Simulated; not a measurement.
# S4HgIn2, revPBE: a self-consistent calculation at fixed positions

Program: an electronic-structure code (development build), plane waves with its own PAW datasets. The cell is a known structure type with other elements put in, at an estimated volume. It was generated, and needn't be a real material.

## Input

Lengths are in Å, energies in eV and positions fractional. Keys for the starting density, mixing and convergence are left out.

```yaml
crystal:
  lattice:
    - [0.0, 5.630959, 0.0]
    - [5.630959, 0.0, 0.0]
    - [2.815479, 2.815479, -5.76382]
  atoms:
    - { symbol: S, position: [0.367, 0.407, 0.726] }
    - { symbol: S, position: [0.593, 0.093, 0.274] }
    - { symbol: S, position: [0.907, 0.867, 0.726] }
    - { symbol: S, position: [0.133, 0.633, 0.274] }
    - { symbol: Hg, position: [0.0, 0.0, 0.0] }
    - { symbol: In, position: [0.75, 0.25, 0.5] }
    - { symbol: In, position: [0.5, 0.5, 0.0] }
kpoints:
  mp_grid: { grid: [4, 4, 3], shift: [0.0, 0.0, 0.5] }
magnetization:
  spin_polarized: false
scf:
  occupations: { method: fermi_dirac }
  lower_state_search: "off"
hamiltonian:
  pseudopotentials: { kind: paw }
  xc: revpbe
basis:
  ecutwfc: 420
```

## Result

- Free energy: -28652.8545 eV per cell, -4093.2649 eV per atom (its zero depends on the PAW datasets)
- Energy extrapolated to zero smearing: -28652.8544 eV per cell
- Valence electrons: 70
- k-points at the start of the run: 26
- Spin: not polarised

Electrons near each atom are the smooth valence density's integral over a sphere (radii in Å: S 1.32, Hg 1.40, In 1.40). The spheres may overlap, only waves up to 11 Å⁻¹ are summed, and the values aren't ionic charges.

| Atom | Electrons |
|---|---|
| S 1 | 5.30 |
| S 2 | 5.30 |
| S 3 | 5.30 |
| S 4 | 5.30 |
| Hg 5 | 18.62 |
| In 6 | 11.46 |
| In 7 | 11.42 |

Long-wave Fourier components of the smooth valence density, as the integral over the cell of the density times exp(-iG·r), in electrons:

| h k l | d, Å | Re | Im |
|---|---|---|---|
| 0 0 1 | 5.764 | 14.4 | 0.00 |
| 0 1 0 | 5.060 | 6.34 | -8.52 |
| 0 1 1 | 5.060 | 6.34 | 8.52 |
| 1 0 0 | 5.060 | 6.34 | 8.52 |
| 1 0 1 | 5.060 | 6.34 | -8.52 |
| 1 1 1 | 3.982 | 14.7 | 0.00 |
| 1 -1 0 | 3.982 | 14.7 | 0.00 |
| 1 1 0 | 3.276 | 29.6 | 11.9 |
| 1 1 2 | 3.276 | 29.6 | -11.9 |
| 1 -1 1 | 3.276 | 29.6 | 11.9 |
| 1 -1 -1 | 3.276 | 29.6 | -11.9 |
| 0 1 -1 | 3.174 | 5.23 | 8.50 |
| 1 0 2 | 3.174 | 5.23 | 8.50 |
| 0 1 2 | 3.174 | 5.23 | -8.50 |

This state isn't known to be the ground state.
